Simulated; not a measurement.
# C, PBE: a self-consistent calculation at fixed positions

Program: an electronic-structure code (development build), plane waves with its own PAW datasets. The system is an isolated atom, molecule or cluster in a periodic box.

## Input

Lengths are in Å, energies in eV and positions fractional. Keys for the starting density, mixing and convergence are left out.

```yaml
crystal:
  lattice:
    - [5.759136, 0.0, 0.0]
    - [0.0, 9.003958, 0.0]
    - [0.0, 0.0, 7.611349]
  atoms:
    - { symbol: C, position: [0.717364, 0.944916, 0.231247] }
kpoints:
  mp_grid: { grid: [1, 1, 1], shift: [0.0, 0.0, 0.0] }
magnetization:
  spin_polarized: false
scf:
  occupations: { method: fermi_dirac }
  lower_state_search: "off"
hamiltonian:
  pseudopotentials: { kind: paw }
  xc: pbe
basis:
  ecutwfc: 420
```

## Result

- Free energy: -242.0710 eV per cell, -242.0710 eV per atom (its zero depends on the PAW datasets)
- Energy extrapolated to zero smearing: -241.8803 eV per cell
- Valence electrons: 4
- k-points at the start of the run: 1
- Spin: not polarised

Electrons near each atom are the smooth valence density's integral over a sphere (radii in Å: C 1.06). The spheres may overlap, only waves up to 11 Å⁻¹ are summed, and the values aren't ionic charges.

| Atom | Electrons |
|---|---|
| C 1 | 2.86 |

Long-wave Fourier components of the smooth valence density, as its integral over the cell times exp(-iG·r), in electrons:

| h k l | d, Å | Re | Im |
|---|---|---|---|
| 0 1 0 | 9.004 | 3.47 | 1.25 |
| 0 0 1 | 7.611 | 0.42 | -3.55 |
| 0 1 1 | 5.813 | 1.48 | -2.96 |
| 0 1 -1 | 5.813 | -0.75 | 3.22 |
| 1 0 0 | 5.759 | -0.68 | 3.25 |
| 1 1 0 | 4.852 | -1.61 | 2.62 |
| 1 -1 0 | 4.852 | 0.43 | 3.04 |
| 1 0 1 | 4.593 | 2.83 | 0.95 |
| 1 0 -1 | 4.593 | -2.98 | -0.26 |
| 0 2 0 | 4.502 | 2.25 | 1.87 |
| 1 1 1 | 4.091 | 2.18 | 1.72 |
| 1 1 -1 | 4.091 | -2.52 | -1.17 |
| 1 -1 1 | 4.091 | 2.78 | -0.06 |
| 1 -1 -1 | 4.091 | -2.68 | 0.71 |

This state isn't known to be the ground state.
